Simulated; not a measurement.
# Tl4Ca2O8, r2SCAN: a self-consistent calculation at fixed positions

Program: an electronic-structure code (development build), plane waves with its own PAW datasets. The cell is strained, with displaced atoms. It was generated, and needn't be a real material.

## Input

Lengths are in Å, energies in eV and positions fractional. Keys for the starting density, mixing and convergence are left out.

```yaml
crystal:
  lattice:
    - [3.259476, -0.026607, -0.026626]
    - [1.67383, -5.389093, 0.078996]
    - [0.083901, 0.175522, -10.483477]
  atoms:
    - { symbol: Tl, position: [0.36236, 0.274422, 0.921216] }
    - { symbol: Tl, position: [0.64349, 0.708644, 0.429845] }
    - { symbol: Tl, position: [0.681303, 0.735489, 0.065272] }
    - { symbol: Tl, position: [0.425512, 0.279705, 0.582491] }
    - { symbol: Ca, position: [0.091287, 0.765136, 0.743118] }
    - { symbol: Ca, position: [0.876327, 0.235955, 0.240158] }
    - { symbol: O, position: [0.275857, 0.42517, 0.371013] }
    - { symbol: O, position: [0.716044, 0.575036, 0.877872] }
    - { symbol: O, position: [0.675223, 0.575704, 0.644388] }
    - { symbol: O, position: [0.251167, 0.43831, 0.109899] }
    - { symbol: O, position: [0.009662, 0.987566, 0.007613] }
    - { symbol: O, position: [0.021028, 0.989387, 0.499002] }
    - { symbol: O, position: [0.487825, 0.070255, 0.757573] }
    - { symbol: O, position: [0.498612, 0.941206, 0.252184] }
kpoints:
  mp_grid: { grid: [6, 4, 2], shift: [0.0, 0.5, 0.5] }
magnetization:
  spin_polarized: false
scf:
  occupations: { method: cold, width: 0.2466 }
  lower_state_search: "off"
hamiltonian:
  pseudopotentials: { kind: paw }
  xc: r2scan
basis:
  ecutwfc: 500
```

## Result

- Free energy: -54024.4368 eV per cell, -3858.8883 eV per atom (its zero depends on the PAW datasets)
- Energy extrapolated to zero smearing: -54024.4368 eV per cell
- Valence electrons: 120
- k-points at the start of the run: 24
- Spin: not polarised

Electrons near each atom are the smooth valence density's integral over a sphere (radii in Å: Tl 1.40, Ca 1.40, O 0.95). The spheres may overlap, only waves up to 11 Å⁻¹ are summed, and the values aren't ionic charges.

| Atom | Electrons |
|---|---|
| Tl 1 | 11.45 |
| Tl 2 | 11.27 |
| Tl 3 | 11.49 |
| Tl 4 | 11.30 |
| Ca 5 | 8.83 |
| Ca 6 | 8.67 |
| O 7 | 5.62 |
| O 8 | 5.69 |
| O 9 | 5.69 |
| O 10 | 5.69 |
| O 11 | 5.67 |
| O 12 | 5.60 |
| O 13 | 5.73 |
| O 14 | 5.65 |

Long-wave Fourier components of the smooth valence density, as its integral over the cell times exp(-iG·r), in electrons:

| h k l | d, Å | Re | Im |
|---|---|---|---|
| 0 0 1 | 10.478 | 1.82 | 2.11 |
| 0 1 0 | 5.373 | -4.16 | 0.87 |
| 0 0 2 | 5.239 | 7.99 | -1.01 |
| 0 1 -1 | 4.849 | 1.20 | 0.84 |
| 0 1 1 | 4.716 | 0.35 | -1.38 |
| 0 1 -2 | 3.817 | -3.67 | 3.28 |
| 0 1 2 | 3.689 | -3.56 | 1.52 |
| 0 0 3 | 3.493 | 2.92 | -1.98 |
| 1 1 0 | 3.133 | -12.8 | 3.05 |
| 1 0 0 | 3.104 | -13.2 | 2.51 |
| 1 1 1 | 3.007 | -13.6 | 1.88 |
| 1 0 1 | 2.997 | 7.33 | -3.46 |
| 1 1 -1 | 2.997 | 3.20 | -0.62 |
| 0 1 -3 | 2.975 | -30.9 | 1.07 |

This state isn't known to be the ground state.
